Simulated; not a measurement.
# Sc3Ge4Mg2, r2SCAN: a self-consistent calculation at fixed positions

Program: an electronic-structure code (development build), plane waves with its own PAW datasets. The cell is a crystal's, with a point defect. It was generated, and needn't be a real material.

## Input

Lengths are in Å, energies in eV and positions fractional. Keys for the starting density, mixing and convergence are left out.

```yaml
crystal:
  lattice:
    - [7.097215, -0.144146, 0.073423]
    - [-0.144146, 7.073383, 0.00733]
    - [0.040176, 0.004011, 3.749112]
  atoms:
    - { symbol: Sc, position: [0.375709, 0.190787, 0.465846] }
    - { symbol: Sc, position: [0.832005, 0.299999, 0.468316] }
    - { symbol: Sc, position: [0.682049, 0.836276, 0.537111] }
    - { symbol: Ge, position: [0.376242, 0.886514, 0.971254] }
    - { symbol: Ge, position: [0.146786, 0.392407, 0.029269] }
    - { symbol: Ge, position: [0.619458, 0.101778, 0.898359] }
    - { symbol: Ge, position: [0.89062, 0.635851, 0.074728] }
    - { symbol: Mg, position: [0.98251, 0.979913, 0.020752] }
    - { symbol: Mg, position: [0.470971, 0.481752, 0.010945] }
kpoints:
  mp_grid: { grid: [3, 3, 5], shift: [0.0, 0.5, 0.5] }
magnetization:
  spin_polarized: false
scf:
  occupations: { method: fermi_dirac }
  lower_state_search: "off"
hamiltonian:
  pseudopotentials: { kind: paw }
  xc: r2scan
basis:
  ecutwfc: 500
```

## Result

- Free energy: -27487.9205 eV per cell, -3054.2134 eV per atom (its zero depends on the PAW datasets)
- Energy extrapolated to zero smearing: -27487.8372 eV per cell
- Valence electrons: 109
- k-points at the start of the run: 23
- Spin: not polarised

Electrons near each atom are the smooth valence density's integral over a sphere (radii in Å: Sc 1.40, Ge 1.40, Mg 1.40). The spheres may overlap, only waves up to 11 Å⁻¹ are summed, and the values aren't ionic charges.

| Atom | Electrons |
|---|---|
| Sc 1 | 9.66 |
| Sc 2 | 9.50 |
| Sc 3 | 9.70 |
| Ge 4 | 13.10 |
| Ge 5 | 13.03 |
| Ge 6 | 13.60 |
| Ge 7 | 12.99 |
| Mg 8 | 9.02 |
| Mg 9 | 9.07 |

Long-wave Fourier components of the smooth valence density, as its integral over the cell times exp(-iG·r), in electrons:

| h k l | d, Å | Re | Im |
|---|---|---|---|
| 1 0 0 | 7.092 | -6.91 | 7.43 |
| 0 1 0 | 7.069 | 7.11 | -7.44 |
| 1 -1 0 | 5.112 | -7.20 | 1.94 |
| 1 1 0 | 4.908 | -20.8 | 7.49 |
| 0 0 1 | 3.748 | 33.3 | -1.33 |
| 2 0 0 | 3.546 | 6.25 | 12.4 |
| 0 2 0 | 3.534 | 5.76 | 9.46 |
| 1 0 1 | 3.343 | 1.37 | -22.8 |
| 0 1 1 | 3.316 | -2.62 | 20.3 |
| 0 1 -1 | 3.308 | -4.20 | -2.00 |
| 1 0 -1 | 3.285 | 6.81 | -0.02 |
| 2 -1 0 | 3.222 | 10.9 | -4.65 |
| 1 -2 0 | 3.216 | -16.9 | -7.17 |
| 2 1 0 | 3.119 | -9.46 | 0.09 |

This state isn't known to be the ground state.
